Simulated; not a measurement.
# YbAg, PBE: a self-consistent calculation at fixed positions

Program: an electronic-structure code (development build), plane waves with its own PAW datasets. The cell is a known structure type with other elements put in, then strained and with its atoms displaced. It was generated, and needn't be a real material.

## Input

Lengths are in Å, energies in eV and positions fractional. Keys for the starting density, mixing and convergence are left out.

```yaml
crystal:
  lattice:
    - [3.473728, -0.118466, 0.027613]
    - [-0.118466, 3.430951, -0.085594]
    - [0.027613, -0.085594, 3.441237]
  atoms:
    - { symbol: Yb, position: [0.972579, 0.927825, 0.029301] }
    - { symbol: Ag, position: [0.464606, 0.563392, 0.493085] }
kpoints:
  mp_grid: { grid: [5, 5, 5], shift: [0.5, 0.0, 0.5] }
magnetization:
  spin_polarized: false
scf:
  occupations: { method: fermi_dirac }
  lower_state_search: "off"
hamiltonian:
  pseudopotentials: { kind: paw }
  xc: pbe
basis:
  ecutwfc: 420
```

## Result

- Free energy: -21385.4387 eV per cell, -10692.7193 eV per atom (its zero depends on the PAW datasets)
- Energy extrapolated to zero smearing: -21385.3873 eV per cell
- Valence electrons: 43
- k-points at the start of the run: 63
- Spin: not polarised

Electrons near each atom are the smooth valence density's integral over a sphere (radii in Å: Yb 1.40, Ag 1.40). The spheres may overlap, only waves up to 11 Å⁻¹ are summed, and the values aren't ionic charges.

| Atom | Electrons |
|---|---|
| Yb 1 | 22.25 |
| Ag 2 | 18.30 |

Long-wave Fourier components of the smooth valence density, as its integral over the cell times exp(-iG·r), in electrons:

| h k l | d, Å | Re | Im |
|---|---|---|---|
| 1 0 0 | 3.467 | 3.96 | -0.02 |
| 0 0 1 | 3.438 | 3.59 | -3.85 |
| 0 1 0 | 3.422 | 3.20 | 13.1 |
| 1 -1 0 | 2.523 | 22.9 | 2.25 |
| 0 1 -1 | 2.487 | 21.3 | 4.04 |
| 1 0 1 | 2.458 | 24.6 | 2.60 |
| 1 0 -1 | 2.425 | 23.6 | 6.81 |
| 0 1 1 | 2.368 | 23.0 | 0.17 |
| 1 1 0 | 2.357 | 21.2 | 6.36 |
| 1 -1 1 | 2.080 | 4.30 | -11.0 |
| 1 -1 -1 | 1.991 | 4.97 | -5.63 |
| 1 1 -1 | 1.967 | 0.23 | 10.3 |
| 1 1 1 | 1.922 | 2.60 | 5.93 |
| 2 0 0 | 1.734 | 15.4 | 6.24 |

This state isn't known to be the ground state.
